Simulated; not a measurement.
# Te2CeRb, PBE +U: a self-consistent calculation at fixed positions

Program: an electronic-structure code (development build), plane waves with its own PAW datasets. The cell is a known structure type with other elements put in, then strained and with its atoms displaced. It was generated, and needn't be a real material.

## Input

Lengths are in Å, energies in eV and positions fractional. Keys for the starting density, mixing and convergence are left out.

```yaml
crystal:
  lattice:
    - [2.300288, 3.960049, 0.003674]
    - [-2.329793, 3.977083, 0.013517]
    - [-2.33765, 1.349208, 8.247689]
  atoms:
    - { symbol: Te, position: [0.253024, 0.515717, 0.710922] }
    - { symbol: Te, position: [0.761066, 0.482658, 0.298664] }
    - { symbol: Ce, position: [0.486267, 0.992347, 0.505746] }
    - { symbol: Rb, position: [0.011669, 0.007362, 0.000459] }
kpoints:
  mp_grid: { grid: [5, 5, 3], shift: [0.0, 0.0, 0.0] }
magnetization:
  spin_polarized: false
scf:
  occupations: { method: gaussian, width: 0.0116 }
hamiltonian:
  pseudopotentials: { kind: paw }
  xc: pbe
  hubbard:
    projectors: all-electron-ortho-atomic
    sites: [{ species: Ce, l: f, u_eff: 4.63 }]
basis:
  ecutwfc: 420
```

## Result

- Free energy: -23806.2696 eV per cell, -5951.5674 eV per atom (its zero depends on the PAW datasets)
- Energy extrapolated to zero smearing: -23806.2692 eV per cell
- Valence electrons: 53
- k-points at the start of the run: 38
- Spin: not polarised

Electrons near each atom are the smooth valence density's integral over a sphere (radii in Å: Te 1.40, Ce 1.40, Rb 1.40). The spheres may overlap, only waves up to 11 Å⁻¹ are summed, and the values aren't ionic charges.

| Atom | Electrons |
|---|---|
| Te 1 | 14.25 |
| Te 2 | 14.24 |
| Ce 3 | 9.27 |
| Rb 4 | 7.48 |

Eigenvalues of the Hubbard occupation matrices (for one spin):

- Ce 3 4f: 0.00 0.00 0.00 0.01 0.01 0.02 0.52

Long-wave Fourier components of the smooth valence density, as its integral over the cell times exp(-iG·r), in electrons:

| h k l | d, Å | Re | Im |
|---|---|---|---|
| 0 0 1 | 8.240 | -10.5 | 0.59 |
| 0 0 2 | 4.120 | -7.69 | 0.69 |
| 0 1 1 | 3.964 | 2.97 | -0.46 |
| 1 0 0 | 3.935 | -0.40 | -1.00 |
| 1 1 0 | 3.916 | 0.86 | -1.61 |
| 0 1 0 | 3.810 | -10.9 | -0.06 |
| 1 0 -1 | 3.796 | -10.3 | 0.71 |
| 1 1 1 | 3.783 | -10.5 | 1.51 |
| 0 1 2 | 3.374 | 29.0 | -1.42 |
| 1 0 1 | 3.348 | 29.8 | -1.57 |
| 1 1 -1 | 3.333 | 29.3 | 0.18 |
| 0 1 -1 | 3.107 | 6.74 | -0.34 |
| 1 0 -2 | 3.106 | 9.33 | -0.91 |
| 1 1 2 | 3.101 | 8.29 | -1.74 |

This state isn't known to be the ground state.
